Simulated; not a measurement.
# F4S4Hg6, a composed functional: a self-consistent calculation at fixed positions

Program: an electronic-structure code (development build), plane waves with its own PAW datasets. The cell is disordered. It was generated, and needn't be a real material.

## Input

Lengths are in Å, energies in eV and positions fractional. Keys for the starting density, mixing and convergence are left out.

```yaml
crystal:
  lattice:
    - [7.095411, -1.533482, 0.032639]
    - [0.203987, 5.740425, 0.904959]
    - [0.336837, -0.294651, 6.672772]
  atoms:
    - { symbol: F, position: [0.464933, 0.25461, 0.295888] }
    - { symbol: F, position: [0.958058, 0.393592, 0.802015] }
    - { symbol: F, position: [0.331884, 0.652146, 0.799105] }
    - { symbol: F, position: [0.103408, 0.573603, 0.994188] }
    - { symbol: S, position: [0.626794, 0.108746, 0.037825] }
    - { symbol: S, position: [0.724227, 0.570117, 0.025959] }
    - { symbol: S, position: [0.305242, 0.271541, 0.961095] }
    - { symbol: S, position: [0.163056, 0.792342, 0.537166] }
    - { symbol: Hg, position: [0.196655, 0.318211, 0.533566] }
    - { symbol: Hg, position: [0.010009, 0.910559, 0.166024] }
    - { symbol: Hg, position: [0.824443, 0.282496, 0.357798] }
    - { symbol: Hg, position: [0.873095, 0.962627, 0.743347] }
    - { symbol: Hg, position: [0.493441, 0.05837, 0.654875] }
    - { symbol: Hg, position: [0.382811, 0.684116, 0.192051] }
kpoints:
  mp_grid: { grid: [3, 3, 3], shift: [0.5, 0.5, 0.5] }
magnetization:
  spin_polarized: false
scf:
  occupations: { method: methfessel_paxton, width: 0.2339 }
  lower_state_search: "off"
hamiltonian:
  pseudopotentials: { kind: paw }
  xc: { exchange: r2scan, correlation: pbe }
basis:
  ecutwfc: 500
```

## Result

- Free energy: -89807.3296 eV per cell, -6414.8093 eV per atom (its zero depends on the PAW datasets)
- Energy extrapolated to zero smearing: -89807.3323 eV per cell
- Valence electrons: 172
- k-points at the start of the run: 14
- Spin: not polarised

Electrons near each atom are the smooth valence density's integral over a sphere (radii in Å: F 0.96, S 1.32, Hg 1.40). The spheres may overlap, only waves up to 11 Å⁻¹ are summed, and the values aren't ionic charges.

| Atom | Electrons |
|---|---|
| F 1 | 6.68 |
| F 2 | 6.64 |
| F 3 | 6.66 |
| F 4 | 6.64 |
| S 5 | 5.03 |
| S 6 | 5.00 |
| S 7 | 4.92 |
| S 8 | 5.07 |
| Hg 9 | 18.42 |
| Hg 10 | 18.41 |
| Hg 11 | 18.45 |
| Hg 12 | 18.41 |
| Hg 13 | 18.40 |
| Hg 14 | 18.35 |

Long-wave Fourier components of the smooth valence density, as its integral over the cell times exp(-iG·r), in electrons:

| h k l | d, Å | Re | Im |
|---|---|---|---|
| 1 0 0 | 7.123 | 11.9 | -12.2 |
| 0 0 1 | 6.621 | -5.26 | -2.71 |
| 0 1 0 | 5.681 | 14.7 | -13.2 |
| 1 0 1 | 5.068 | 1.38 | 4.37 |
| 1 -1 0 | 4.898 | -11.2 | 20.0 |
| 1 0 -1 | 4.657 | 5.49 | 2.88 |
| 0 1 1 | 4.609 | -1.36 | 48.0 |
| 1 1 0 | 4.093 | 14.9 | 21.0 |
| 0 1 -1 | 4.064 | -11.2 | 17.8 |
| 1 -1 -1 | 4.037 | 15.1 | -4.38 |
| 1 -1 1 | 3.845 | -3.95 | -4.36 |
| 1 1 1 | 3.722 | 2.41 | -30.0 |
| 2 0 0 | 3.562 | 11.6 | 29.9 |
| 0 0 2 | 3.310 | -23.4 | -18.4 |

This state isn't known to be the ground state.
